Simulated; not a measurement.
# La4Ga4Ge4, PBE: a self-consistent calculation at fixed positions

Program: an electronic-structure code (development build), plane waves with its own PAW datasets. The cell is a known structure type with other elements put in, then strained and with its atoms displaced. It was generated, and needn't be a real material.

## Input

Lengths are in Å, energies in eV and positions fractional. Keys for the starting density, mixing and convergence are left out.

```yaml
crystal:
  lattice:
    - [2.22204, 3.729165, -0.118143]
    - [-2.136222, 3.679618, 0.063733]
    - [-0.769409, -0.132894, 18.030907]
  atoms:
    - { symbol: La, position: [0.896821, 0.01248, 0.989993] }
    - { symbol: La, position: [0.083541, 0.050493, 0.502314] }
    - { symbol: La, position: [0.026811, 0.933817, 0.238043] }
    - { symbol: La, position: [0.079774, 0.957573, 0.757697] }
    - { symbol: Ga, position: [0.605533, 0.680558, 0.145672] }
    - { symbol: Ga, position: [0.281264, 0.308153, 0.640123] }
    - { symbol: Ga, position: [0.682937, 0.611459, 0.377829] }
    - { symbol: Ga, position: [0.328397, 0.361883, 0.864706] }
    - { symbol: Ge, position: [0.269019, 0.325383, 0.128904] }
    - { symbol: Ge, position: [0.680835, 0.606019, 0.616353] }
    - { symbol: Ge, position: [0.439246, 0.241977, 0.374548] }
    - { symbol: Ge, position: [0.725563, 0.66708, 0.895986] }
kpoints:
  mp_grid: { grid: [5, 5, 1], shift: [0.5, 0.0, 0.0] }
magnetization:
  spin_polarized: false
scf:
  occupations: { method: fermi_dirac }
  lower_state_search: "off"
hamiltonian:
  pseudopotentials: { kind: paw }
  xc: pbe
basis:
  ecutwfc: 420
```

## Result

- Free energy: -57317.4112 eV per cell, -4776.4509 eV per atom (its zero depends on the PAW datasets)
- Energy extrapolated to zero smearing: -57317.3046 eV per cell
- Valence electrons: 152
- k-points at the start of the run: 13
- Spin: not polarised

Electrons near each atom are the smooth valence density's integral over a sphere (radii in Å: La 1.40, Ga 1.40, Ge 1.40). The spheres may overlap, only waves up to 11 Å⁻¹ are summed, and the values aren't ionic charges.

| Atom | Electrons |
|---|---|
| La 1 | 8.32 |
| La 2 | 8.25 |
| La 3 | 8.25 |
| La 4 | 8.22 |
| Ga 5 | 12.27 |
| Ga 6 | 12.25 |
| Ga 7 | 12.22 |
| Ga 8 | 12.28 |
| Ge 9 | 13.08 |
| Ge 10 | 13.09 |
| Ge 11 | 13.09 |
| Ge 12 | 13.24 |

Long-wave Fourier components of the smooth valence density, as its integral over the cell times exp(-iG·r), in electrons:

| h k l | d, Å | Re | Im |
|---|---|---|---|
| 0 0 1 | 17.982 | 0.65 | -0.88 |
| 0 0 2 | 8.991 | -2.42 | 0.59 |
| 0 0 3 | 5.994 | -3.62 | 5.57 |
| 0 0 4 | 4.495 | -59.1 | 13.8 |
| 1 0 0 | 3.785 | -17.1 | -0.69 |
| 1 0 -1 | 3.765 | 1.27 | -7.82 |
| 0 1 0 | 3.713 | -19.7 | -4.41 |
| 1 1 0 | 3.703 | -23.2 | -7.21 |
| 0 1 1 | 3.684 | 0.98 | 2.77 |
| 1 0 1 | 3.645 | 8.28 | 7.71 |
| 1 1 -1 | 3.637 | -1.73 | 12.8 |
| 1 1 1 | 3.618 | -3.58 | 7.97 |
| 0 0 5 | 3.596 | 7.52 | 9.57 |
| 1 0 -2 | 3.592 | 12.7 | 15.0 |

This state isn't known to be the ground state.
